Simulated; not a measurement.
# PrGa3, r2SCAN: a self-consistent calculation at fixed positions

Program: an electronic-structure code (development build), plane waves with its own PAW datasets. The cell is a known structure type with other elements put in, at an estimated volume. It was generated, and needn't be a real material.

## Input

Lengths are in Å, energies in eV and positions fractional. Keys for the starting density, mixing and convergence are left out.

```yaml
crystal:
  lattice:
    - [0.0, 4.029639, 0.0]
    - [4.029639, 0.0, 0.0]
    - [2.01482, 2.01482, -4.61986]
  atoms:
    - { symbol: Pr, position: [0.0, 0.0, 0.0] }
    - { symbol: Ga, position: [0.75, 0.25, 0.5] }
    - { symbol: Ga, position: [0.25, 0.75, 0.5] }
    - { symbol: Ga, position: [0.5, 0.5, 0.0] }
kpoints:
  mp_grid: { grid: [5, 5, 4], shift: [0.0, 0.0, 0.5] }
magnetization:
  spin_polarized: false
scf:
  occupations: { method: fermi_dirac }
  lower_state_search: standard
hamiltonian:
  pseudopotentials: { kind: paw }
  xc: r2scan
basis:
  ecutwfc: 500
```

## Result

- Free energy: -18319.5211 eV per cell, -4579.8803 eV per atom (its zero depends on the PAW datasets)
- Energy extrapolated to zero smearing: -18319.3741 eV per cell
- Valence electrons: 52
- k-points at the start of the run: 30
- Spin: not polarised

Electrons near each atom are the smooth valence density's integral over a sphere (radii in Å: Pr 1.40, Ga 1.40). The spheres may overlap, only waves up to 11 Å⁻¹ are summed, and the values aren't ionic charges.

| Atom | Electrons |
|---|---|
| Pr 1 | 10.57 |
| Ga 2 | 11.99 |
| Ga 3 | 11.99 |
| Ga 4 | 12.15 |

Long-wave Fourier components of the smooth valence density, as its integral over the cell times exp(-iG·r), in electrons:

| h k l | d, Å | Re | Im |
|---|---|---|---|
| 0 0 1 | 4.620 | -2.06 | 0.00 |
| 0 1 1 | 3.694 | -2.90 | 0.00 |
| 1 0 0 | 3.694 | -2.90 | 0.00 |
| 1 0 1 | 3.694 | -2.90 | 0.00 |
| 0 1 0 | 3.694 | -2.90 | 0.00 |
| 1 1 1 | 2.849 | -3.85 | 0.00 |
| 1 -1 0 | 2.849 | -3.85 | 0.00 |
| 0 1 2 | 2.447 | -4.12 | 0.00 |
| 0 1 -1 | 2.447 | -4.12 | 0.00 |
| 1 0 2 | 2.447 | -4.12 | 0.00 |
| 1 0 -1 | 2.447 | -4.12 | 0.00 |
| 1 1 0 | 2.425 | 27.6 | 0.00 |
| 1 1 2 | 2.425 | 27.6 | 0.00 |
| 1 -1 -1 | 2.425 | 27.6 | 0.00 |

This state isn't known to be the ground state.
